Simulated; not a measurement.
# Te8Nb4Ni4, PBE: a self-consistent calculation at fixed positions

Program: an electronic-structure code (development build), plane waves with its own PAW datasets. The cell is a known structure type with other elements put in, then strained and with its atoms displaced. It was generated, and needn't be a real material.

## Input

Lengths are in Å, energies in eV and positions fractional. Keys for the starting density, mixing and convergence are left out.

```yaml
crystal:
  lattice:
    - [8.323012, -0.144982, 0.132552]
    - [-0.111876, 6.323144, 0.006026]
    - [-3.582701, 0.071045, 6.954624]
  atoms:
    - { symbol: Te, position: [0.175337, 0.756797, 0.092269] }
    - { symbol: Te, position: [0.813776, 0.244911, 0.410511] }
    - { symbol: Te, position: [0.823657, 0.255933, 0.905415] }
    - { symbol: Te, position: [0.177215, 0.741955, 0.590778] }
    - { symbol: Te, position: [0.731554, 0.745015, 0.642908] }
    - { symbol: Te, position: [0.276365, 0.236001, 0.86599] }
    - { symbol: Te, position: [0.264126, 0.245694, 0.372521] }
    - { symbol: Te, position: [0.724686, 0.746879, 0.134133] }
    - { symbol: Nb, position: [0.501427, 0.469685, 0.206902] }
    - { symbol: Nb, position: [0.507217, 0.995673, 0.309945] }
    - { symbol: Nb, position: [0.493683, 0.516102, 0.798127] }
    - { symbol: Nb, position: [0.484017, 0.003316, 0.688896] }
    - { symbol: Ni, position: [0.382573, 0.649306, 0.435529] }
    - { symbol: Ni, position: [0.612003, 0.133262, 0.061642] }
    - { symbol: Ni, position: [0.59257, 0.333139, 0.560299] }
    - { symbol: Ni, position: [0.374876, 0.849487, 0.938279] }
kpoints:
  mp_grid: { grid: [3, 3, 3], shift: [0.5, 0.5, 0.0] }
magnetization:
  spin_polarized: false
scf:
  occupations: { method: fermi_dirac }
  lower_state_search: "off"
hamiltonian:
  pseudopotentials: { kind: paw }
  xc: pbe
basis:
  ecutwfc: 420
```

## Result

- Free energy: -97414.1752 eV per cell, -6088.3859 eV per atom (its zero depends on the PAW datasets)
- Energy extrapolated to zero smearing: -97414.0216 eV per cell
- Valence electrons: 252
- k-points at the start of the run: 14
- Spin: not polarised

Electrons near each atom are the smooth valence density's integral over a sphere (radii in Å: Te 1.40, Nb 1.40, Ni 1.38). The spheres may overlap, only waves up to 11 Å⁻¹ are summed, and the values aren't ionic charges.

| Atom | Electrons |
|---|---|
| Te 1 | 14.18 |
| Te 2 | 14.20 |
| Te 3 | 14.12 |
| Te 4 | 14.21 |
| Te 5 | 14.13 |
| Te 6 | 14.22 |
| Te 7 | 14.21 |
| Te 8 | 14.17 |
| Nb 9 | 11.31 |
| Nb 10 | 11.36 |
| Nb 11 | 11.34 |
| Nb 12 | 11.36 |
| Ni 13 | 17.92 |
| Ni 14 | 17.92 |
| Ni 15 | 18.01 |
| Ni 16 | 17.96 |

Long-wave Fourier components of the smooth valence density, as its integral over the cell times exp(-iG·r), in electrons:

| h k l | d, Å | Re | Im |
|---|---|---|---|
| 1 0 0 | 7.457 | -80.6 | -3.78 |
| 0 0 1 | 7.011 | -2.08 | 0.63 |
| 1 0 -1 | 6.842 | 0.81 | 1.40 |
| 0 1 0 | 6.320 | 3.72 | -0.72 |
| 1 -1 0 | 4.895 | -30.4 | -3.22 |
| 1 1 0 | 4.751 | 27.2 | 3.21 |
| 1 -1 -1 | 4.715 | -23.3 | -1.50 |
| 0 1 1 | 4.701 | 21.4 | 2.45 |
| 0 1 -1 | 4.688 | 23.8 | 3.34 |
| 1 1 -1 | 4.574 | -24.6 | -4.32 |
| 1 0 1 | 4.253 | 4.70 | 1.67 |
| 2 0 -1 | 4.140 | 1.87 | -0.31 |
| 1 0 -2 | 3.909 | -31.0 | -3.66 |
| 2 0 0 | 3.728 | -27.4 | 1.41 |

This state isn't known to be the ground state.
